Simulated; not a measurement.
# Pt4Lu2, PBEsol: a self-consistent calculation at fixed positions

Program: an electronic-structure code (development build), plane waves with its own PAW datasets. The cell is a known structure type with other elements put in, then strained and with its atoms displaced. It was generated, and needn't be a real material.

## Input

Lengths are in Å, energies in eV and positions fractional. Keys for the starting density, mixing and convergence are left out.

```yaml
crystal:
  lattice:
    - [0.059977, 3.504306, 3.93235]
    - [3.928356, 0.002646, 3.989681]
    - [3.806427, 3.439708, 0.124575]
  atoms:
    - { symbol: Pt, position: [0.67245, 0.599947, 0.618983] }
    - { symbol: Pt, position: [0.228289, 0.571033, 0.624909] }
    - { symbol: Pt, position: [0.629025, 0.630013, 0.160632] }
    - { symbol: Pt, position: [0.621124, 0.039761, 0.656313] }
    - { symbol: Lu, position: [0.007625, 0.027004, 0.965296] }
    - { symbol: Lu, position: [0.297579, 0.216031, 0.281966] }
kpoints:
  mp_grid: { grid: [4, 4, 4], shift: [0.0, 0.0, 0.5] }
magnetization:
  spin_polarized: false
scf:
  occupations: { method: fermi_dirac, width: 0.043 }
  lower_state_search: "off"
hamiltonian:
  pseudopotentials: { kind: paw }
  xc: pbesol
basis:
  ecutwfc: 420
```

## Result

- Free energy: -78760.8441 eV per cell, -13126.8073 eV per atom (its zero depends on the PAW datasets)
- Energy extrapolated to zero smearing: -78760.8322 eV per cell
- Valence electrons: 122
- k-points at the start of the run: 32
- Spin: not polarised

Electrons near each atom are the smooth valence density's integral over a sphere (radii in Å: Pt 1.40, Lu 1.40). The spheres may overlap, only waves up to 11 Å⁻¹ are summed, and the values aren't ionic charges.

| Atom | Electrons |
|---|---|
| Pt 1 | 17.55 |
| Pt 2 | 17.47 |
| Pt 3 | 17.59 |
| Pt 4 | 17.52 |
| Lu 5 | 23.01 |
| Lu 6 | 23.09 |

Long-wave Fourier components of the smooth valence density, as its integral over the cell times exp(-iG·r), in electrons:

| h k l | d, Å | Re | Im |
|---|---|---|---|
| 1 1 1 | 4.359 | 6.61 | 2.42 |
| 0 1 0 | 4.356 | 4.46 | -2.43 |
| 1 0 0 | 4.285 | -9.96 | -2.22 |
| 0 0 1 | 4.181 | -4.50 | 3.50 |
| 1 1 0 | 3.895 | -6.03 | -5.03 |
| 0 1 1 | 3.834 | 5.81 | 0.53 |
| 1 0 1 | 3.470 | 7.21 | 9.83 |
| 1 2 1 | 2.799 | 35.9 | -15.4 |
| 1 0 -1 | 2.670 | 32.5 | -2.89 |
| 2 1 1 | 2.615 | 32.3 | 2.72 |
| 1 -1 0 | 2.595 | 33.4 | 2.50 |
| 0 1 -1 | 2.567 | 30.3 | -3.36 |
| 1 1 2 | 2.550 | 29.2 | -0.08 |
| 2 2 1 | 2.358 | 19.1 | -23.3 |

This state isn't known to be the ground state.
